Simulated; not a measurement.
# Ag4Na2, PBE: a self-consistent calculation at fixed positions

Program: an electronic-structure code (development build), plane waves with its own PAW datasets. The cell is strained, with displaced atoms. It was generated, and needn't be a real material.

## Input

Lengths are in Å, energies in eV and positions fractional. Keys for the starting density, mixing and convergence are left out.

```yaml
crystal:
  lattice:
    - [0.012384, 3.919618, 3.961729]
    - [3.946301, -0.0202, 3.994313]
    - [3.943998, 3.949898, -0.017896]
  atoms:
    - { symbol: Ag, position: [0.609987, 0.713497, 0.586997] }
    - { symbol: Ag, position: [0.112175, 0.648987, 0.614995] }
    - { symbol: Ag, position: [0.688733, 0.564747, 0.167946] }
    - { symbol: Ag, position: [0.598362, 0.15976, 0.643706] }
    - { symbol: Na, position: [0.99727, 0.022082, 0.959551] }
    - { symbol: Na, position: [0.2414, 0.244223, 0.173803] }
kpoints:
  mp_grid: { grid: [4, 4, 4], shift: [0.0, 0.5, 0.0] }
magnetization:
  spin_polarized: false
scf:
  occupations: { method: fermi_dirac }
  lower_state_search: "off"
hamiltonian:
  pseudopotentials: { kind: paw }
  xc: pbe
basis:
  ecutwfc: 420
```

## Result

- Free energy: -33334.8085 eV per cell, -5555.8014 eV per atom (its zero depends on the PAW datasets)
- Energy extrapolated to zero smearing: -33334.7864 eV per cell
- Valence electrons: 94
- k-points at the start of the run: 32
- Spin: not polarised

Electrons near each atom are the smooth valence density's integral over a sphere (radii in Å: Ag 1.40, Na 1.40). The spheres may overlap, only waves up to 11 Å⁻¹ are summed, and the values aren't ionic charges.

| Atom | Electrons |
|---|---|
| Ag 1 | 18.11 |
| Ag 2 | 18.10 |
| Ag 3 | 18.15 |
| Ag 4 | 18.17 |
| Na 5 | 8.31 |
| Na 6 | 8.38 |

Long-wave Fourier components of the smooth valence density, as its integral over the cell times exp(-iG·r), in electrons:

| h k l | d, Å | Re | Im |
|---|---|---|---|
| 0 1 0 | 4.590 | -11.1 | 12.3 |
| 0 0 1 | 4.586 | -16.4 | 12.4 |
| 1 1 1 | 4.559 | -21.2 | -11.8 |
| 1 0 0 | 4.540 | -10.8 | 16.0 |
| 1 1 0 | 3.987 | -5.22 | -0.06 |
| 1 0 1 | 3.945 | 13.5 | -4.29 |
| 0 1 1 | 3.939 | -1.76 | -2.89 |
| 0 1 -1 | 2.822 | 10.4 | -22.4 |
| 1 2 1 | 2.807 | 15.9 | 15.7 |
| 1 0 -1 | 2.797 | 11.6 | -1.20 |
| 1 1 2 | 2.791 | 10.5 | 11.5 |
| 2 1 1 | 2.786 | 8.98 | -2.24 |
| 1 -1 0 | 2.784 | 8.11 | -7.24 |
| 1 2 0 | 2.409 | 19.8 | 11.0 |

This state isn't known to be the ground state.
